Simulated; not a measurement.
# Bi6S6O4, r2SCAN: a self-consistent calculation at fixed positions

Program: an electronic-structure code (development build), plane waves with its own PAW datasets. The cell is disordered. It was generated, and needn't be a real material.

## Input

Lengths are in Å, energies in eV and positions fractional. Keys for the starting density, mixing and convergence are left out.

```yaml
crystal:
  lattice:
    - [6.055543, -0.843085, 0.593487]
    - [0.015562, 7.191031, 2.548485]
    - [-0.285052, -1.682027, 7.481034]
  atoms:
    - { symbol: Bi, position: [0.077342, 0.104738, 0.656899] }
    - { symbol: Bi, position: [0.493017, 0.161808, 0.337519] }
    - { symbol: Bi, position: [0.703019, 0.383148, 0.633669] }
    - { symbol: Bi, position: [0.124544, 0.920129, 0.159975] }
    - { symbol: Bi, position: [0.312601, 0.763374, 0.540767] }
    - { symbol: Bi, position: [0.635332, 0.885785, 0.033637] }
    - { symbol: S, position: [0.910682, 0.236085, 0.016318] }
    - { symbol: S, position: [0.564056, 0.5606, 0.300695] }
    - { symbol: S, position: [0.554031, 0.412846, 0.005267] }
    - { symbol: S, position: [0.941273, 0.614728, 0.967388] }
    - { symbol: S, position: [0.791488, 0.76973, 0.645497] }
    - { symbol: S, position: [0.228918, 0.435784, 0.798458] }
    - { symbol: O, position: [0.612304, 0.026572, 0.697749] }
    - { symbol: O, position: [0.085828, 0.489091, 0.417303] }
    - { symbol: O, position: [0.300109, 0.623221, 0.06916] }
    - { symbol: O, position: [0.395843, 0.167294, 0.871882] }
kpoints:
  mp_grid: { grid: [3, 3, 3], shift: [0.5, 0.0, 0.0] }
magnetization:
  spin_polarized: false
scf:
  occupations: { method: fermi_dirac }
  lower_state_search: "off"
hamiltonian:
  pseudopotentials: { kind: paw }
  xc: r2scan
basis:
  ecutwfc: 500
```

## Result

- Free energy: -82156.4377 eV per cell, -5134.7774 eV per atom (its zero depends on the PAW datasets)
- Energy extrapolated to zero smearing: -82156.2456 eV per cell
- Valence electrons: 150
- k-points at the start of the run: 14
- Spin: not polarised

Electrons near each atom are the smooth valence density's integral over a sphere (radii in Å: Bi 1.40, S 1.32, O 0.95). The spheres may overlap, only waves up to 11 Å⁻¹ are summed, and the values aren't ionic charges.

| Atom | Electrons |
|---|---|
| Bi 1 | 12.57 |
| Bi 2 | 12.69 |
| Bi 3 | 12.54 |
| Bi 4 | 12.62 |
| Bi 5 | 12.58 |
| Bi 6 | 12.55 |
| S 7 | 5.08 |
| S 8 | 5.06 |
| S 9 | 4.96 |
| S 10 | 4.97 |
| S 11 | 5.07 |
| S 12 | 5.02 |
| O 13 | 5.38 |
| O 14 | 5.32 |
| O 15 | 5.35 |
| O 16 | 5.38 |

Long-wave Fourier components of the smooth valence density, as its integral over the cell times exp(-iG·r), in electrons:

| h k l | d, Å | Re | Im |
|---|---|---|---|
| 0 0 1 | 7.580 | -1.24 | 7.71 |
| 0 1 0 | 7.532 | 11.8 | -1.67 |
| 1 0 0 | 6.084 | -13.2 | -5.69 |
| 0 1 1 | 5.723 | 16.3 | 3.67 |
| 0 1 -1 | 5.030 | -5.76 | 9.10 |
| 1 -1 0 | 5.001 | -9.10 | -8.76 |
| 1 0 1 | 4.995 | -7.67 | 11.9 |
| 1 0 -1 | 4.529 | 9.04 | -0.84 |
| 1 1 0 | 4.504 | 7.92 | -0.85 |
| 1 -1 -1 | 4.180 | 17.0 | 3.42 |
| 1 -1 1 | 4.169 | 3.32 | 11.7 |
| 1 1 1 | 4.157 | -1.76 | 5.48 |
| 0 0 2 | 3.790 | 8.87 | -23.6 |
| 0 2 0 | 3.766 | 3.50 | 0.45 |

This state isn't known to be the ground state.
